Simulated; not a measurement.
# O2Gd2S, PBE: a self-consistent calculation at fixed positions

Program: an electronic-structure code (development build), plane waves with its own PAW datasets. The cell is a known structure type with other elements put in, then strained and with its atoms displaced. It was generated, and needn't be a real material.

## Input

Lengths are in Å, energies in eV and positions fractional. Keys for the starting density, mixing and convergence are left out.

```yaml
crystal:
  lattice:
    - [4.030405, -6.0e-06, -0.007278]
    - [-2.015208, 3.529281, 0.017809]
    - [-0.012472, 0.028041, 6.899291]
  atoms:
    - { symbol: O, position: [0.681352, 0.365488, 0.635044] }
    - { symbol: O, position: [0.329596, 0.647203, 0.370465] }
    - { symbol: Gd, position: [0.667456, 0.331385, 0.27563] }
    - { symbol: Gd, position: [0.352993, 0.651497, 0.721896] }
    - { symbol: S, position: [0.982335, 0.008905, 0.000742] }
kpoints:
  mp_grid: { grid: [5, 5, 3], shift: [0.5, 0.0, 0.5] }
magnetization:
  spin_polarized: false
scf:
  occupations: { method: fermi_dirac }
  lower_state_search: "off"
hamiltonian:
  pseudopotentials: { kind: paw }
  xc: pbe
basis:
  ecutwfc: 420
```

## Result

- Free energy: -20696.2798 eV per cell, -4139.2560 eV per atom (its zero depends on the PAW datasets)
- Energy extrapolated to zero smearing: -20695.4671 eV per cell
- Valence electrons: 54
- k-points at the start of the run: 38
- Spin: not polarised

Electrons near each atom are the smooth valence density's integral over a sphere (radii in Å: O 0.95, Gd 1.40, S 1.32). The spheres may overlap, only waves up to 11 Å⁻¹ are summed, and the values aren't ionic charges.

| Atom | Electrons |
|---|---|
| O 1 | 5.60 |
| O 2 | 5.59 |
| Gd 3 | 15.71 |
| Gd 4 | 15.75 |
| S 5 | 5.30 |

Long-wave Fourier components of the smooth valence density, as the integral over the cell of the density times exp(-iG·r), in electrons:

| h k l | d, Å | Re | Im |
|---|---|---|---|
| 0 0 1 | 6.899 | -7.83 | 0.07 |
| 0 1 0 | 3.529 | -15.6 | -0.62 |
| 1 0 0 | 3.500 | -14.1 | 1.36 |
| 1 -1 0 | 3.500 | -10.4 | 1.68 |
| 0 0 2 | 3.450 | -19.6 | -0.34 |
| 0 1 1 | 3.152 | -3.90 | -1.73 |
| 0 1 -1 | 3.132 | 21.6 | 0.80 |
| 1 -1 -1 | 3.130 | 19.9 | -2.22 |
| 1 0 1 | 3.122 | 19.4 | -0.64 |
| 1 0 -1 | 3.120 | -3.94 | 1.33 |
| 1 -1 1 | 3.112 | -6.16 | 2.35 |
| 0 1 2 | 2.477 | 9.92 | 1.25 |
| 1 -1 -2 | 2.466 | 10.5 | 0.40 |
| 1 0 2 | 2.458 | 13.0 | -0.54 |

This state isn't known to be the ground state. Spin polarisation was switched off, and a magnetic state may lie much lower.
